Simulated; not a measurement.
# F6TiK2, PBE: a self-consistent calculation at fixed positions

Program: an electronic-structure code (development build), plane waves with its own PAW datasets. The cell is strained, with displaced atoms. It was generated, and needn't be a real material.

## Input

Lengths are in Å, energies in eV and positions fractional. Keys for the starting density, mixing and convergence are left out.

```yaml
crystal:
  lattice:
    - [5.921085, 0.005117, 0.002762]
    - [-2.956111, 5.119091, 0.000778]
    - [0.00225, 0.002031, 4.815502]
  atoms:
    - { symbol: F, position: [0.12532, 0.813237, 0.224582] }
    - { symbol: F, position: [0.152904, 0.288589, 0.280717] }
    - { symbol: F, position: [0.697502, 0.867966, 0.247872] }
    - { symbol: F, position: [0.87115, 0.161618, 0.717716] }
    - { symbol: F, position: [0.272622, 0.129216, 0.714022] }
    - { symbol: F, position: [0.8551, 0.716388, 0.785868] }
    - { symbol: Ti, position: [0.019804, 0.025106, 0.982438] }
    - { symbol: K, position: [0.3573, 0.662459, 0.695437] }
    - { symbol: K, position: [0.623379, 0.309647, 0.321293] }
kpoints:
  mp_grid: { grid: [4, 4, 4], shift: [0.5, 0.0, 0.5] }
magnetization:
  spin_polarized: false
scf:
  occupations: { method: fermi_dirac }
  lower_state_search: "off"
hamiltonian:
  pseudopotentials: { kind: paw }
  xc: pbe
basis:
  ecutwfc: 420
```

## Result

- Free energy: -10436.7551 eV per cell, -1159.6395 eV per atom (its zero depends on the PAW datasets)
- Energy extrapolated to zero smearing: -10436.7551 eV per cell
- Valence electrons: 72
- k-points at the start of the run: 32
- Spin: not polarised

Electrons near each atom are the smooth valence density's integral over a sphere (radii in Å: F 0.96, Ti 1.40, K 1.40). The spheres may overlap, only waves up to 11 Å⁻¹ are summed, and the values aren't ionic charges.

| Atom | Electrons |
|---|---|
| F 1 | 6.67 |
| F 2 | 6.68 |
| F 3 | 6.67 |
| F 4 | 6.68 |
| F 5 | 6.72 |
| F 6 | 6.71 |
| Ti 7 | 11.81 |
| K 8 | 7.80 |
| K 9 | 7.81 |

Long-wave Fourier components of the smooth valence density, as its integral over the cell times exp(-iG·r), in electrons:

| h k l | d, Å | Re | Im |
|---|---|---|---|
| 1 0 0 | 5.130 | 13.9 | -2.07 |
| 1 -1 0 | 5.122 | 15.9 | 1.32 |
| 0 1 0 | 5.122 | 15.1 | -1.30 |
| 0 0 1 | 4.816 | 2.44 | 0.88 |
| 1 0 1 | 3.513 | 12.4 | 3.01 |
| 0 1 1 | 3.510 | 6.83 | 5.62 |
| 1 -1 1 | 3.509 | 6.27 | 0.38 |
| 1 0 -1 | 3.509 | 9.29 | -1.76 |
| 1 -1 -1 | 3.508 | 11.0 | -4.46 |
| 0 1 -1 | 3.507 | 10.1 | 3.91 |
| 2 -1 0 | 2.961 | 7.26 | -1.99 |
| 1 1 0 | 2.960 | 7.18 | -0.12 |
| 1 -2 0 | 2.956 | 7.16 | 2.52 |
| 2 0 0 | 2.565 | -6.77 | -3.18 |

This state isn't known to be the ground state.
